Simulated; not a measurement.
# Eu2Pt2Ge6, r2SCAN +U: a self-consistent calculation at fixed positions

Program: an electronic-structure code (development build), plane waves with its own PAW datasets. The cell matches entry 8102937 of the Crystallography Open Database, at 1.032 times its volume per atom.

## Input

Lengths are in Å, energies in eV and positions fractional. Keys for the starting density, mixing and convergence are left out.

```yaml
crystal:
  lattice:
    - [-4.50963792, 4.50963792, 10.16696873]
    - [2.25481896, -2.25481896, 5.08348436]
    - [2.25481896, 2.25481896, -5.08348436]
  atoms:
    - { symbol: Eu, position: [0.0, 0.0, 0.0], spin: 7.0 }
    - { symbol: Eu, position: [0.5, 0.0, 0.0], spin: -7.0 }
    - { symbol: Pt, position: [0.323755, 0.64751, 0.0] }
    - { symbol: Pt, position: [0.823755, 0.64751, 0.0] }
    - { symbol: Ge, position: [0.20225, 0.4045, 0.0] }
    - { symbol: Ge, position: [0.70225, 0.4045, 0.0] }
    - { symbol: Ge, position: [0.37844, 0.25688, 0.5] }
    - { symbol: Ge, position: [0.87844, 0.25688, 0.5] }
    - { symbol: Ge, position: [0.12844, 0.75688, 0.5] }
    - { symbol: Ge, position: [0.62844, 0.75688, 0.5] }
kpoints:
  mp_grid: { grid: [3, 5, 6], shift: [0.0, 0.5, 0.5] }
magnetization:
  spin_polarized: true
scf:
  occupations: { method: fermi_dirac, width: 0.0169 }
hamiltonian:
  pseudopotentials: { kind: paw }
  xc: r2scan
  hubbard:
    projectors: all-electron-ortho-atomic
    sites: [{ species: Eu, l: f, u_eff: 7.06 }]
basis:
  ecutwfc: 500
```

## Result

- Free energy: -68457.6977 eV per cell, -6845.7698 eV per atom (its zero depends on the PAW datasets)
- Energy extrapolated to zero smearing: -68457.6974 eV per cell
- Valence electrons: 154
- k-points at the start of the run: 45
- Spin: collinear
- Total spin moment of the cell: about 0.0 μB

Electrons near each atom are the smooth valence density's integral over a sphere (radii in Å: Eu 1.40, Pt 1.40, Ge 1.40). The spheres may overlap, only waves up to 11 Å⁻¹ are summed, and the values aren't ionic charges. The spin moments are the program's own, from other spheres that don't overlap.

| Atom | Electrons | Spin moment, μB |
|---|---|---|
| Eu 1 | 14.79 | 6.98 |
| Eu 2 | 14.79 | -6.98 |
| Pt 3 | 17.22 | 0.00 |
| Pt 4 | 17.22 | 0.00 |
| Ge 5 | 13.09 | 0.00 |
| Ge 6 | 13.09 | 0.00 |
| Ge 7 | 13.05 | 0.00 |
| Ge 8 | 13.05 | 0.00 |
| Ge 9 | 13.05 | 0.00 |
| Ge 10 | 13.05 | 0.00 |

Long-wave Fourier components of the smooth valence density, as its integral over the cell times exp(-iG·r), in electrons:

| h k l | d, Å | Re | Im |
|---|---|---|---|
| 2 1 -1 | 5.083 | -20.5 | -2.15 |
| 2 0 0 | 4.122 | -10.6 | 9.20 |
| 0 1 0 | 4.122 | -10.6 | 9.19 |
| 2 0 -1 | 4.122 | -10.6 | 9.20 |
| 0 1 -1 | 4.122 | -10.6 | 9.20 |
| 2 -1 0 | 3.189 | 23.5 | 0.00 |
| 0 0 1 | 3.189 | 23.5 | 0.00 |
| 4 1 -1 | 2.709 | 40.3 | -10.8 |
| 2 2 -1 | 2.709 | 40.3 | -10.8 |
| 4 1 -2 | 2.709 | 40.3 | -10.8 |
| 2 2 -2 | 2.709 | 40.3 | -10.8 |
| 2 1 0 | 2.701 | 55.0 | -4.94 |
| 4 0 -1 | 2.701 | 55.0 | -4.95 |
| 0 2 -1 | 2.701 | 55.0 | -4.93 |

This state isn't known to be the ground state.
